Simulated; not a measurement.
# NiAgCs2F6, PBE: a self-consistent calculation at fixed positions

Program: an electronic-structure code (development build), plane waves with its own PAW datasets. The cell is a known structure type with other elements put in, at an estimated volume. It was generated, and needn't be a real material.

## Input

Lengths are in Å, energies in eV and positions fractional. Keys for the starting density, mixing and convergence are left out.

```yaml
crystal:
  lattice:
    - [0.0, 4.19567396, 4.19567396]
    - [4.19567396, 0.0, 4.19567396]
    - [4.19567396, 4.19567396, 0.0]
  atoms:
    - { symbol: Ni, position: [0.0, 0.0, 0.0], spin: 3.0 }
    - { symbol: Ag, position: [0.5, 0.5, 0.5] }
    - { symbol: Cs, position: [0.25, 0.25, 0.25] }
    - { symbol: Cs, position: [0.75, 0.75, 0.75] }
    - { symbol: F, position: [0.777666952, 0.222333048, 0.222333048] }
    - { symbol: F, position: [0.222333048, 0.777666952, 0.777666952] }
    - { symbol: F, position: [0.222333048, 0.777666952, 0.222333048] }
    - { symbol: F, position: [0.777666952, 0.222333048, 0.777666952] }
    - { symbol: F, position: [0.222333048, 0.222333048, 0.777666952] }
    - { symbol: F, position: [0.777666952, 0.777666952, 0.222333048] }
kpoints:
  mp_grid: { grid: [4, 4, 4], shift: [0.0, 0.0, 0.0] }
magnetization:
  spin_polarized: true
scf:
  occupations: { method: fermi_dirac }
hamiltonian:
  pseudopotentials: { kind: paw }
  xc: pbe
basis:
  ecutwfc: 420
```

## Result

- Free energy: -29625.0121 eV per cell, -2962.5012 eV per atom (its zero depends on the PAW datasets)
- Energy extrapolated to zero smearing: -29624.9849 eV per cell
- Valence electrons: 97
- k-points at the start of the run: 8
- Spin: collinear
- Total spin moment of the cell: about 1.0 μB

Electrons near each atom are the smooth valence density's integral over a sphere (radii in Å: Ni 1.38, Ag 1.40, Cs 1.40, F 0.96). The spheres may overlap, only waves up to 11 Å⁻¹ are summed, and the values aren't ionic charges. The spin moments are the program's own, from other spheres that don't overlap.

| Atom | Electrons | Spin moment, μB |
|---|---|---|
| Ni 1 | 18.79 | 0.91 |
| Ag 2 | 17.84 | -0.09 |
| Cs 3 | 6.72 | 0.00 |
| Cs 4 | 6.72 | 0.00 |
| F 5 | 6.72 | 0.01 |
| F 6 | 6.72 | 0.01 |
| F 7 | 6.72 | 0.01 |
| F 8 | 6.72 | 0.01 |
| F 9 | 6.72 | 0.01 |
| F 10 | 6.72 | 0.01 |

Long-wave Fourier components of the smooth valence density, as its integral over the cell times exp(-iG·r), in electrons:

| h k l | d, Å | Re | Im |
|---|---|---|---|
| 0 0 1 | 4.845 | 6.46 | 0.00 |
| 0 1 0 | 4.845 | 6.46 | 0.00 |
| 1 0 0 | 4.845 | 6.46 | 0.00 |
| 1 1 1 | 4.845 | 6.46 | 0.00 |
| 0 1 1 | 4.196 | 33.4 | 0.00 |
| 1 0 1 | 4.196 | 33.4 | 0.00 |
| 1 1 0 | 4.196 | 33.4 | 0.00 |
| 1 2 1 | 2.967 | 22.1 | 0.00 |
| 2 1 1 | 2.967 | 22.1 | 0.00 |
| 0 1 -1 | 2.967 | 22.1 | 0.00 |
| 1 0 -1 | 2.967 | 22.1 | 0.00 |
| 1 1 2 | 2.967 | 22.1 | 0.00 |
| 1 -1 0 | 2.967 | 22.1 | 0.00 |
| 1 1 -1 | 2.530 | -0.31 | 0.00 |

This state isn't known to be the ground state.
